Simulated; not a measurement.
# Ni2, PBE: a self-consistent calculation at fixed positions

Program: an electronic-structure code (development build), plane waves with its own PAW datasets. The system is an isolated atom, molecule or cluster in a periodic box.

## Input

Lengths are in Å, energies in eV and positions fractional. Keys for the starting density, mixing and convergence are left out.

```yaml
crystal:
  lattice:
    - [9.465422, 0.0, 0.0]
    - [0.0, 6.659597, 0.0]
    - [0.0, 0.0, 10.815508]
  atoms:
    - { symbol: Ni, position: [0.338575, 0.831078, 0.881946] }
    - { symbol: Ni, position: [0.39764, 0.773787, 0.590712] }
kpoints:
  mp_grid: { grid: [1, 1, 1], shift: [0.0, 0.0, 0.0] }
magnetization:
  spin_polarized: false
scf:
  occupations: { method: fermi_dirac }
  lower_state_search: "off"
hamiltonian:
  pseudopotentials: { kind: paw }
  xc: pbe
basis:
  ecutwfc: 420
```

## Result

- Free energy: -11670.7862 eV per cell, -5835.3931 eV per atom (its zero depends on the PAW datasets)
- Energy extrapolated to zero smearing: -11670.4721 eV per cell
- Valence electrons: 36
- k-points at the start of the run: 1
- Spin: not polarised

Electrons near each atom are the smooth valence density's integral over a sphere (radii in Å: Ni 1.38). The spheres may overlap, only waves up to 11 Å⁻¹ are summed, and the values aren't ionic charges.

| Atom | Electrons |
|---|---|
| Ni 1 | 16.81 |
| Ni 2 | 16.81 |

Long-wave Fourier components of the smooth valence density, as its integral over the cell times exp(-iG·r), in electrons:

| h k l | d, Å | Re | Im |
|---|---|---|---|
| 0 0 1 | 10.816 | -1.85 | 21.5 |
| 1 0 0 | 9.465 | -23.1 | -25.2 |
| 1 0 1 | 7.123 | 20.1 | -15.5 |
| 1 0 -1 | 7.123 | -10.5 | 11.4 |
| 0 1 0 | 6.660 | 10.7 | 31.2 |
| 0 1 1 | 5.671 | -14.7 | 3.66 |
| 0 1 -1 | 5.671 | 22.3 | -9.83 |
| 1 1 0 | 5.447 | 15.6 | -28.5 |
| 1 -1 0 | 5.447 | -27.8 | 12.2 |
| 0 0 2 | 5.408 | 7.92 | 1.37 |
| 1 1 1 | 4.865 | 16.4 | 10.8 |
| 1 1 -1 | 4.865 | -17.7 | -7.77 |
| 1 -1 1 | 4.865 | -8.71 | -25.7 |
| 1 -1 -1 | 4.865 | 4.43 | 8.14 |

This state isn't known to be the ground state.
